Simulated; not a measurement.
# Ag2S4Ir2, BLYP: a self-consistent calculation at fixed positions

Program: an electronic-structure code (development build), plane waves with its own PAW datasets. The cell is a known structure type with other elements put in, at an estimated volume. It was generated, and needn't be a real material.

## Input

Lengths are in Å, energies in eV and positions fractional. Keys for the starting density, mixing and convergence are left out.

```yaml
crystal:
  lattice:
    - [0.0, 5.635304, 0.0]
    - [5.635304, 0.0, 0.0]
    - [2.817652, 2.817652, -5.085587]
  atoms:
    - { symbol: Ag, position: [0.0, 0.0, 0.0] }
    - { symbol: Ag, position: [0.75, 0.25, 0.5] }
    - { symbol: S, position: [0.375, 0.395, 0.75] }
    - { symbol: S, position: [0.605, 0.125, 0.25] }
    - { symbol: S, position: [0.875, 0.855, 0.75] }
    - { symbol: S, position: [0.145, 0.625, 0.25] }
    - { symbol: Ir, position: [0.5, 0.5, 0.0] }
    - { symbol: Ir, position: [0.25, 0.75, 0.5] }
kpoints:
  mp_grid: { grid: [4, 4, 4], shift: [0.0, 0.0, 0.5] }
magnetization:
  spin_polarized: false
scf:
  occupations: { method: gaussian, width: 0.0358 }
  lower_state_search: "off"
hamiltonian:
  pseudopotentials: { kind: paw }
  xc: blyp
basis:
  ecutwfc: 420
```

## Result

- Free energy: -42759.2541 eV per cell, -5344.9068 eV per atom (its zero depends on the PAW datasets)
- Energy extrapolated to zero smearing: -42759.2517 eV per cell
- Valence electrons: 96
- k-points at the start of the run: 11
- Spin: not polarised

Electrons near each atom are the smooth valence density's integral over a sphere (radii in Å: Ag 1.40, S 1.32, Ir 1.40). The spheres may overlap, only waves up to 11 Å⁻¹ are summed, and the values aren't ionic charges.

| Atom | Electrons |
|---|---|
| Ag 1 | 18.23 |
| Ag 2 | 18.23 |
| S 3 | 5.62 |
| S 4 | 5.62 |
| S 5 | 5.62 |
| S 6 | 5.62 |
| Ir 7 | 16.12 |
| Ir 8 | 16.12 |

Long-wave Fourier components of the smooth valence density, as its integral over the cell times exp(-iG·r), in electrons:

| h k l | d, Å | Re | Im |
|---|---|---|---|
| 0 1 0 | 4.929 | 1.61 | -1.61 |
| 0 1 1 | 4.929 | 1.61 | 1.61 |
| 1 0 0 | 4.929 | 1.61 | 1.61 |
| 1 0 1 | 4.929 | 1.61 | -1.61 |
| 1 1 0 | 3.137 | 46.7 | 11.1 |
| 1 1 2 | 3.137 | 46.7 | -11.1 |
| 1 -1 1 | 3.137 | 46.7 | 11.1 |
| 1 -1 -1 | 3.137 | 46.7 | -11.1 |
| 0 1 2 | 2.905 | 3.21 | -3.21 |
| 0 1 -1 | 2.905 | 3.21 | 3.21 |
| 1 0 2 | 2.905 | 3.21 | 3.21 |
| 1 0 -1 | 2.905 | 3.21 | -3.21 |
| 0 2 1 | 2.818 | 33.6 | 0.00 |
| 2 0 1 | 2.818 | 33.6 | 0.00 |

This state isn't known to be the ground state.
